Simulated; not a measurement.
# Mo3N2, PBE: a self-consistent calculation at fixed positions

Program: an electronic-structure code (development build), plane waves with its own PAW datasets. The cell is a crystal's, with a point defect. It was generated, and needn't be a real material.

## Input

Lengths are in Å, energies in eV and positions fractional. Keys for the starting density, mixing and convergence are left out.

```yaml
crystal:
  lattice:
    - [0.00191, 4.324866, -0.005747]
    - [4.310571, 0.00191, 0.011899]
    - [2.144908, 2.168862, -4.097492]
  atoms:
    - { symbol: Mo, position: [0.248186, 0.222891, 0.460651] }
    - { symbol: Mo, position: [0.498214, 0.924032, 0.018959] }
    - { symbol: Mo, position: [0.738607, 0.744746, 0.514413] }
    - { symbol: "N", position: [0.029639, 0.020126, 0.96559] }
    - { symbol: "N", position: [0.761709, 0.274172, 0.489762] }
kpoints:
  mp_grid: { grid: [5, 5, 5], shift: [0.0, 0.5, 0.0] }
magnetization:
  spin_polarized: false
scf:
  occupations: { method: fermi_dirac }
  lower_state_search: "off"
hamiltonian:
  pseudopotentials: { kind: paw }
  xc: pbe
basis:
  ecutwfc: 420
```

## Result

- Free energy: -15634.6483 eV per cell, -3126.9297 eV per atom (its zero depends on the PAW datasets)
- Energy extrapolated to zero smearing: -15634.5714 eV per cell
- Valence electrons: 52
- k-points at the start of the run: 63
- Spin: not polarised

Electrons near each atom are the smooth valence density's integral over a sphere (radii in Å: Mo 1.40, N 1.02). The spheres may overlap, only waves up to 11 Å⁻¹ are summed, and the values aren't ionic charges.

| Atom | Electrons |
|---|---|
| Mo 1 | 12.67 |
| Mo 2 | 12.64 |
| Mo 3 | 12.60 |
| N 4 | 4.77 |
| N 5 | 4.93 |

Long-wave Fourier components of the smooth valence density, as its integral over the cell times exp(-iG·r), in electrons:

| h k l | d, Å | Re | Im |
|---|---|---|---|
| 0 0 1 | 4.101 | -9.67 | -2.19 |
| 1 0 1 | 3.830 | -8.12 | -3.03 |
| 0 1 0 | 3.824 | 12.9 | 0.24 |
| 1 0 0 | 3.821 | -5.83 | 2.98 |
| 0 1 1 | 3.807 | 8.59 | 6.68 |
| 1 1 1 | 3.054 | 7.51 | 0.71 |
| 1 -1 0 | 3.052 | 8.39 | 2.15 |
| 1 -1 1 | 2.455 | -11.6 | 3.96 |
| 1 1 0 | 2.452 | -11.9 | -6.05 |
| 1 1 2 | 2.447 | -10.9 | -4.75 |
| 1 -1 -1 | 2.441 | -11.7 | 2.90 |
| 0 1 -1 | 2.314 | 8.41 | 4.59 |
| 1 0 2 | 2.314 | 0.29 | 5.04 |
| 1 0 -1 | 2.308 | -1.33 | -4.32 |

This state isn't known to be the ground state.
